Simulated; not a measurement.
# AgEr, PBE: a self-consistent calculation at fixed positions

Program: an electronic-structure code (development build), plane waves with its own PAW datasets. The cell is a slab in vacuum. It was generated, and needn't be a real material.

## Input

Lengths are in Å, energies in eV and positions fractional. Keys for the starting density, mixing and convergence are left out.

```yaml
crystal:
  lattice:
    - [5.102354, 0.0, 0.0]
    - [-2.55209, 4.391658, 0.0]
    - [0.0, 0.0, 10.219289]
  atoms:
    - { symbol: Ag, position: [0.920204, 0.076462, 0.053837] }
    - { symbol: Er, position: [0.249909, 0.777504, 0.139968] }
kpoints:
  mp_grid: { grid: [4, 4, 1], shift: [0.0, 0.5, 0.0] }
magnetization:
  spin_polarized: false
scf:
  occupations: { method: fermi_dirac }
  lower_state_search: "off"
hamiltonian:
  pseudopotentials: { kind: paw }
  xc: pbe
basis:
  ecutwfc: 420
```

## Result

- Free energy: -19675.1132 eV per cell, -9837.5566 eV per atom (its zero depends on the PAW datasets)
- Energy extrapolated to zero smearing: -19674.7978 eV per cell
- Valence electrons: 41
- k-points at the start of the run: 8
- Spin: not polarised

Electrons near each atom are the smooth valence density's integral over a sphere (radii in Å: Ag 1.40, Er 1.40). The spheres may overlap, only waves up to 11 Å⁻¹ are summed, and the values aren't ionic charges.

| Atom | Electrons |
|---|---|
| Ag 1 | 18.00 |
| Er 2 | 19.91 |

Long-wave Fourier components of the smooth valence density, as its integral over the cell times exp(-iG·r), in electrons:

| h k l | d, Å | Re | Im |
|---|---|---|---|
| 0 0 1 | 10.219 | 30.7 | -22.2 |
| 0 0 2 | 5.110 | 9.33 | -28.6 |
| 1 -1 0 | 4.412 | -8.51 | 9.93 |
| 1 0 0 | 4.412 | 13.7 | -9.96 |
| 0 1 0 | 4.392 | 16.8 | 9.98 |
| 1 -1 1 | 4.051 | -0.81 | 19.9 |
| 1 -1 -1 | 4.051 | -4.70 | -0.15 |
| 1 0 1 | 4.050 | 1.80 | -8.43 |
| 1 0 -1 | 4.050 | 23.0 | 0.42 |
| 0 1 1 | 4.035 | 24.9 | -2.59 |
| 0 1 -1 | 4.035 | 3.86 | 10.8 |
| 0 0 3 | 3.406 | -6.73 | -19.4 |
| 1 -1 2 | 3.340 | 13.2 | 19.6 |
| 1 -1 -2 | 3.340 | 4.26 | -1.08 |

This state isn't known to be the ground state.
